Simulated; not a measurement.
# C2B4Li4, a composed functional: a self-consistent calculation at fixed positions

Program: an electronic-structure code (development build), plane waves with its own PAW datasets. The cell is strained, with displaced atoms. It was generated, and needn't be a real material.

## Input

Lengths are in Å, energies in eV and positions fractional. Keys for the starting density, mixing and convergence are left out.

```yaml
crystal:
  lattice:
    - [4.268386, 0.003823, -0.00017]
    - [0.003823, 4.262135, 0.007638]
    - [-0.000293, 0.013112, 7.266192]
  atoms:
    - { symbol: C, position: [0.992639, 0.490958, 0.216604] }
    - { symbol: C, position: [0.49549, 0.996781, 0.782199] }
    - { symbol: B, position: [0.244795, 0.502042, 0.048662] }
    - { symbol: B, position: [0.50147, 0.761985, 0.955213] }
    - { symbol: B, position: [0.760009, 0.495969, 0.050847] }
    - { symbol: B, position: [0.509327, 0.246674, 0.949005] }
    - { symbol: Li, position: [0.998681, 0.998535, 0.496364] }
    - { symbol: Li, position: [0.496764, 0.502679, 0.499983] }
    - { symbol: Li, position: [0.501853, 0.002512, 0.214803] }
    - { symbol: Li, position: [0.999721, 0.503257, 0.788453] }
kpoints:
  mp_grid: { grid: [4, 4, 3], shift: [0.5, 0.5, 0.0] }
magnetization:
  spin_polarized: false
scf:
  occupations: { method: fermi_dirac, width: 0.0937 }
  lower_state_search: "off"
hamiltonian:
  pseudopotentials: { kind: paw }
  xc: { exchange: r2scan, correlation: pbesol }
basis:
  ecutwfc: 500
```

## Result

- Free energy: -1951.2166 eV per cell, -195.1217 eV per atom (its zero depends on the PAW datasets)
- Energy extrapolated to zero smearing: -1951.1832 eV per cell
- Valence electrons: 32
- k-points at the start of the run: 24
- Spin: not polarised

Electrons near each atom are the smooth valence density's integral over a sphere (radii in Å: C 1.06, B 1.15, Li 1.40). The spheres may overlap, only waves up to 11 Å⁻¹ are summed, and the values aren't ionic charges.

| Atom | Electrons |
|---|---|
| C 1 | 3.77 |
| C 2 | 3.74 |
| B 3 | 3.30 |
| B 4 | 3.34 |
| B 5 | 3.43 |
| B 6 | 3.33 |
| Li 7 | 2.38 |
| Li 8 | 2.31 |
| Li 9 | 2.75 |
| Li 10 | 2.75 |

Long-wave Fourier components of the smooth valence density, as its integral over the cell times exp(-iG·r), in electrons:

| h k l | d, Å | Re | Im |
|---|---|---|---|
| 0 0 1 | 7.266 | 7.66 | -0.12 |
| 1 0 0 | 4.268 | -3.80 | 0.20 |
| 0 1 0 | 4.262 | -3.79 | -0.07 |
| 0 1 1 | 3.682 | -3.58 | 2.77 |
| 1 0 -1 | 3.680 | -3.45 | 3.04 |
| 1 0 1 | 3.680 | -3.01 | -2.77 |
| 0 1 -1 | 3.671 | -3.11 | -2.92 |
| 0 0 2 | 3.633 | 0.92 | 0.05 |
| 1 1 0 | 3.019 | -4.92 | -0.26 |
| 1 -1 0 | 3.013 | -5.18 | 0.02 |
| 1 1 1 | 2.790 | -5.30 | -0.12 |
| 1 -1 -1 | 2.786 | -5.47 | -0.04 |
| 1 1 -1 | 2.785 | -4.97 | -0.07 |
| 1 -1 1 | 2.781 | -5.26 | -0.09 |

This state isn't known to be the ground state.
